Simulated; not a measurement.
# TaCuN2, HSE06: a self-consistent calculation at fixed positions

Program: an electronic-structure code (development build), plane waves with its own PAW datasets. The cell is strained, with displaced atoms. It was generated, and needn't be a real material.

## Input

Lengths are in Å, energies in eV and positions fractional. Keys for the starting density, mixing and convergence are left out.

```yaml
crystal:
  lattice:
    - [3.254369, 0.050313, 0.100564]
    - [-1.583613, 2.706106, -0.023837]
    - [0.15735, -1.764238, 5.961121]
  atoms:
    - { symbol: Ta, position: [0.485871, 0.986542, 0.500052] }
    - { symbol: Cu, position: [0.997889, 0.996252, 0.001639], spin: 1.0 }
    - { symbol: "N", position: [0.134591, 0.245098, 0.374017] }
    - { symbol: "N", position: [0.872157, 0.760598, 0.638498] }
kpoints:
  mp_grid: { grid: [4, 4, 2], shift: [0, 0, 0] }
magnetization:
  spin_polarized: true
scf:
  occupations: { method: fermi_dirac }
hamiltonian:
  pseudopotentials: { kind: paw }
  xc: hse06
basis:
  ecutwfc: 420
```

## Result

The hybrid ran on the mesh above. Its free energy and density were then corrected to a 6×7×3 mesh, by adding the change that a PBE run showed between the two meshes.

- Free energy: -17325.0820 eV per cell, -4331.2705 eV per atom (its zero depends on the PAW datasets)
- Valence electrons: 42
- k-points at the start of the run: 20
- Spin: collinear, with every site's spin moment under 0.01 μB

Electrons near each atom are the smooth valence density's integral over a sphere (radii in Å: Ta 1.40, Cu 1.40, N 1.02). The spheres may overlap, only waves up to 11 Å⁻¹ are summed, and the values aren't ionic charges.

| Atom | Electrons |
|---|---|
| Ta 1 | 11.99 |
| Cu 2 | 18.18 |
| N 3 | 5.22 |
| N 4 | 5.16 |

Long-wave Fourier components of the smooth valence density, as its integral over the cell times exp(-iG·r), in electrons:

| h k l | d, Å | Re | Im |
|---|---|---|---|
| 0 0 1 | 5.969 | 0.80 | 0.09 |
| 0 0 2 | 2.985 | 20.4 | -0.24 |
| 1 0 0 | 2.823 | 12.8 | -0.45 |
| 1 -1 0 | 2.705 | 13.2 | -0.18 |
| 0 1 -1 | 2.692 | 12.8 | 0.08 |
| 1 -1 1 | 2.666 | 19.0 | -0.26 |
| 1 0 -1 | 2.651 | 19.8 | 0.83 |
| 0 1 0 | 2.624 | 19.3 | 0.77 |
| 1 0 1 | 2.463 | 12.4 | 0.84 |
| 0 1 -2 | 2.313 | 11.9 | 0.64 |
| 1 -1 -1 | 2.302 | 11.9 | -0.16 |
| 1 -1 2 | 2.231 | 4.59 | -0.10 |
| 0 1 1 | 2.190 | 4.39 | 0.04 |
| 1 0 -2 | 2.156 | 4.28 | -0.17 |

This state isn't known to be the ground state.
